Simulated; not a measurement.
# LuP2Ni2, PBE: a self-consistent calculation at fixed positions

Program: an electronic-structure code (development build), plane waves with its own PAW datasets. The cell is a known structure type with other elements put in, then strained and with its atoms displaced. It was generated, and needn't be a real material.

## Input

Lengths are in Å, energies in eV and positions fractional. Keys for the starting density, mixing and convergence are left out.

```yaml
crystal:
  lattice:
    - [-0.0332, 3.971427, 0.078434]
    - [3.922272, -0.0332, -0.069456]
    - [2.029437, 1.873239, -4.865401]
  atoms:
    - { symbol: Lu, position: [0.979252, 0.980098, 0.008254] }
    - { symbol: P, position: [0.352207, 0.374378, 0.245011] }
    - { symbol: P, position: [0.626947, 0.619433, 0.769352] }
    - { symbol: Ni, position: [0.738431, 0.255931, 0.492723] }
    - { symbol: Ni, position: [0.251249, 0.746339, 0.506451] }
kpoints:
  mp_grid: { grid: [5, 5, 4], shift: [0.0, 0.5, 0.0] }
magnetization:
  spin_polarized: false
scf:
  occupations: { method: fermi_dirac }
  lower_state_search: "off"
hamiltonian:
  pseudopotentials: { kind: paw }
  xc: pbe
basis:
  ecutwfc: 420
```

## Result

- Free energy: -27927.7073 eV per cell, -5585.5415 eV per atom (its zero depends on the PAW datasets)
- Energy extrapolated to zero smearing: -27927.6748 eV per cell
- Valence electrons: 71
- k-points at the start of the run: 51
- Spin: not polarised

Electrons near each atom are the smooth valence density's integral over a sphere (radii in Å: Lu 1.40, P 1.39, Ni 1.38). The spheres may overlap, only waves up to 11 Å⁻¹ are summed, and the values aren't ionic charges.

| Atom | Electrons |
|---|---|
| Lu 1 | 22.85 |
| P 2 | 4.88 |
| P 3 | 4.82 |
| Ni 4 | 17.89 |
| Ni 5 | 17.89 |

Long-wave Fourier components of the smooth valence density, as its integral over the cell times exp(-iG·r), in electrons:

| h k l | d, Å | Re | Im |
|---|---|---|---|
| 0 0 1 | 4.865 | -10.5 | -1.21 |
| 1 0 0 | 3.726 | 14.5 | 2.25 |
| 0 1 1 | 3.680 | 14.8 | 1.50 |
| 1 0 1 | 3.626 | 17.3 | 1.49 |
| 0 1 0 | 3.593 | 14.3 | 2.31 |
| 1 -1 0 | 2.811 | -6.87 | -0.82 |
| 1 1 1 | 2.767 | -7.35 | 2.69 |
| 1 0 -1 | 2.561 | 16.8 | 3.00 |
| 0 1 2 | 2.542 | 18.2 | 0.23 |
| 1 -1 -1 | 2.491 | 39.7 | 1.77 |
| 1 0 2 | 2.465 | 13.0 | 0.25 |
| 0 1 -1 | 2.457 | 17.8 | 2.71 |
| 0 0 2 | 2.432 | 36.9 | -1.21 |
| 1 1 0 | 2.408 | 38.2 | 4.32 |

This state isn't known to be the ground state.
